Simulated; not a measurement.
# K2TbSe2O6, PBE: a self-consistent calculation at fixed positions

Program: an electronic-structure code (development build), plane waves with its own PAW datasets. The cell is a known structure type with other elements put in, then strained and with its atoms displaced. It was generated, and needn't be a real material.

## Input

Lengths are in Å, energies in eV and positions fractional. Keys for the starting density, mixing and convergence are left out.

```yaml
crystal:
  lattice:
    - [2.830785, 4.870801, -0.024262]
    - [-2.787391, 4.845748, -0.036949]
    - [-0.000405, -3.278012, 6.316265]
  atoms:
    - { symbol: K, position: [0.175996, 0.21847, 0.584367] }
    - { symbol: K, position: [0.789752, 0.809058, 0.412347] }
    - { symbol: Tb, position: [0.005893, 0.009914, 0.008499] }
    - { symbol: Se, position: [0.600832, 0.648553, 0.864234] }
    - { symbol: Se, position: [0.354884, 0.374869, 0.100348] }
    - { symbol: O, position: [0.727248, 0.266744, 0.764728] }
    - { symbol: O, position: [0.752832, 0.752684, 0.785683] }
    - { symbol: O, position: [0.276355, 0.748388, 0.770086] }
    - { symbol: O, position: [0.247138, 0.72513, 0.221438] }
    - { symbol: O, position: [0.723637, 0.265722, 0.241239] }
    - { symbol: O, position: [0.253893, 0.231305, 0.228833] }
kpoints:
  mp_grid: { grid: [4, 4, 3], shift: [0.0, 0.0, 0.0] }
magnetization:
  spin_polarized: false
scf:
  occupations: { method: fermi_dirac }
  lower_state_search: "off"
hamiltonian:
  pseudopotentials: { kind: paw }
  xc: pbe
basis:
  ecutwfc: 420
```

## Result

- Free energy: -27357.5692 eV per cell, -2487.0517 eV per atom (its zero depends on the PAW datasets)
- Energy extrapolated to zero smearing: -27357.1399 eV per cell
- Valence electrons: 105
- k-points at the start of the run: 26
- Spin: not polarised

Electrons near each atom are the smooth valence density's integral over a sphere (radii in Å: K 1.40, Tb 1.40, Se 1.40, O 0.95). The spheres may overlap, only waves up to 11 Å⁻¹ are summed, and the values aren't ionic charges.

| Atom | Electrons |
|---|---|
| K 1 | 7.86 |
| K 2 | 7.85 |
| Tb 3 | 17.31 |
| Se 4 | 17.73 |
| Se 5 | 16.40 |
| O 6 | 5.71 |
| O 7 | 5.92 |
| O 8 | 5.98 |
| O 9 | 5.81 |
| O 10 | 5.69 |
| O 11 | 5.74 |

Long-wave Fourier components of the smooth valence density, as its integral over the cell times exp(-iG·r), in electrons:

| h k l | d, Å | Re | Im |
|---|---|---|---|
| 0 0 1 | 6.295 | 29.0 | 1.17 |
| 1 0 0 | 4.724 | -1.34 | -2.59 |
| 1 1 -1 | 4.719 | 0.62 | 0.10 |
| 0 1 0 | 4.681 | 0.47 | -0.13 |
| 1 0 -1 | 4.341 | 13.2 | -0.56 |
| 0 1 -1 | 4.329 | 16.1 | 1.78 |
| 1 1 0 | 4.298 | 12.9 | -1.40 |
| 1 1 -2 | 3.407 | -17.9 | 4.30 |
| 1 0 1 | 3.390 | -16.9 | -7.41 |
| 0 1 1 | 3.364 | -16.6 | -1.14 |
| 0 0 2 | 3.148 | -7.46 | -0.06 |
| 0 1 -2 | 2.994 | 38.8 | -4.22 |
| 1 0 -2 | 2.991 | 40.7 | 0.79 |
| 1 1 1 | 2.964 | 35.6 | 0.97 |

This state isn't known to be the ground state.
